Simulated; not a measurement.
# GaHGeCa, HSE06: a self-consistent calculation at fixed positions

Program: an electronic-structure code (development build), plane waves with its own PAW datasets. The cell matches entry 4124018 of the Crystallography Open Database, at 1.028 times its volume per atom.

## Input

Lengths are in Å, energies in eV and positions fractional. Keys for the starting density, mixing and convergence are left out.

```yaml
crystal:
  lattice:
    - [2.094366, 3.627543, 0.0]
    - [-2.094366, 3.627543, 0.0]
    - [0.0, 0.0, 4.843243]
  atoms:
    - { symbol: Ga, position: [0.6667, 0.6666, 0.5652] }
    - { symbol: H, position: [0.6667, 0.6666, 0.9293] }
    - { symbol: Ge, position: [0.3333, 0.3334, 0.4243] }
    - { symbol: Ca, position: [0.0, 0.0, 0.0] }
kpoints:
  mp_grid: { grid: [3, 3, 2], shift: [0, 0, 0] }
magnetization:
  spin_polarized: false
scf:
  occupations: { method: gaussian, width: 0.1775 }
hamiltonian:
  pseudopotentials: { kind: paw }
  xc: hse06
basis:
  ecutwfc: 420
```

## Result

The hybrid ran on the mesh above. Its free energy and density were then corrected to a 5×5×4 mesh, by adding the change that a PBE run showed between the two meshes.

- Free energy: -9914.6664 eV per cell, -2478.6666 eV per atom (its zero depends on the PAW datasets)
- Valence electrons: 38
- k-points at the start of the run: 8
- Spin: not polarised

Electrons near each atom are the smooth valence density's integral over a sphere (radii in Å: Ga 1.40, H 0.66, Ge 1.40, Ca 1.40). The spheres may overlap, only waves up to 11 Å⁻¹ are summed, and the values aren't ionic charges.

| Atom | Electrons |
|---|---|
| Ga 1 | 12.24 |
| H 2 | 0.68 |
| Ge 3 | 13.10 |
| Ca 4 | 8.39 |

Long-wave Fourier components of the smooth valence density, as its integral over the cell times exp(-iG·r), in electrons:

| h k l | d, Å | Re | Im |
|---|---|---|---|
| 0 0 1 | 4.843 | -12.4 | -0.71 |
| 0 1 0 | 3.627 | -4.42 | -0.01 |
| 1 0 0 | 3.627 | -4.41 | -0.01 |
| 1 1 0 | 3.627 | -4.41 | 0.01 |
| 0 1 1 | 2.903 | 6.27 | 1.03 |
| 0 1 -1 | 2.903 | 20.5 | 0.51 |
| 1 0 1 | 2.903 | 6.26 | 1.03 |
| 1 0 -1 | 2.903 | 20.5 | 0.51 |
| 1 1 1 | 2.903 | 20.5 | -0.51 |
| 1 1 -1 | 2.903 | 6.26 | -1.03 |
| 0 0 2 | 2.422 | 15.3 | 1.44 |
| 1 2 0 | 2.094 | 19.0 | 0.00 |
| 1 -1 0 | 2.094 | 19.0 | 0.00 |
| 2 1 0 | 2.094 | 19.0 | 0.00 |

This state isn't known to be the ground state.
